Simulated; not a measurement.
# MgCl3, r2SCAN: a self-consistent calculation at fixed positions

Program: an electronic-structure code (development build), plane waves with its own PAW datasets. The system is an isolated atom, molecule or cluster in a periodic box.

## Input

Lengths are in Å, energies in eV and positions fractional. Keys for the starting density, mixing and convergence are left out.

```yaml
crystal:
  lattice:
    - [14.906318, 0.0, 0.0]
    - [0.0, 11.482167, 0.0]
    - [0.0, 0.0, 14.339653]
  atoms:
    - { symbol: Mg, position: [0.489519079, 0.49310069, 0.540056845] }
    - { symbol: Cl, position: [0.646149818, 0.540626513, 0.605672584] }
    - { symbol: Cl, position: [0.353850182, 0.488828068, 0.632166609] }
    - { symbol: Cl, position: [0.480494301, 0.459373487, 0.367833391] }
kpoints:
  mp_grid: { grid: [1, 1, 1], shift: [0.0, 0.0, 0.0] }
magnetization:
  spin_polarized: true
scf:
  occupations: { method: gaussian, width: 0.0138 }
hamiltonian:
  pseudopotentials: { kind: paw }
  xc: r2scan
basis:
  ecutwfc: 500
```

## Result

- Free energy: -5180.1979 eV per cell, -1295.0495 eV per atom (its zero depends on the PAW datasets)
- Energy extrapolated to zero smearing: -5180.1979 eV per cell
- Valence electrons: 31
- k-points at the start of the run: 1
- Spin: collinear
- Total spin moment of the cell: about -1.0 μB

Electrons near each atom are the smooth valence density's integral over a sphere (radii in Å: Mg 1.40, Cl 1.28). The spheres may overlap, only waves up to 11 Å⁻¹ are summed, and the values aren't ionic charges. The spin moments are the program's own, from other spheres that don't overlap.

| Atom | Electrons | Spin moment, μB |
|---|---|---|
| Mg 1 | 8.68 | 0.01 |
| Cl 2 | 6.04 | -0.30 |
| Cl 3 | 6.10 | -0.21 |
| Cl 4 | 6.06 | -0.27 |

Long-wave Fourier components of the smooth valence density, as its integral over the cell times exp(-iG·r), in electrons:

| h k l | d, Å | Re | Im |
|---|---|---|---|
| 1 0 0 | 14.906 | -24.6 | -1.49 |
| 0 0 1 | 14.340 | -23.8 | 6.59 |
| 0 1 0 | 11.482 | -29.2 | -0.87 |
| 1 0 1 | 10.334 | 19.5 | -2.32 |
| 1 0 -1 | 10.334 | 19.1 | 3.42 |
| 1 1 0 | 9.096 | 21.3 | 2.87 |
| 1 -1 0 | 9.096 | 25.2 | 0.25 |
| 0 1 1 | 8.963 | 20.7 | -5.83 |
| 0 1 -1 | 8.963 | 24.4 | 6.84 |
| 1 1 1 | 7.681 | -15.7 | 0.43 |
| 1 1 -1 | 7.681 | -18.1 | -3.44 |
| 1 -1 1 | 7.681 | -21.5 | 3.99 |
| 1 -1 -1 | 7.681 | -17.9 | -3.55 |
| 2 0 0 | 7.453 | 11.5 | 2.74 |

This state isn't known to be the ground state.
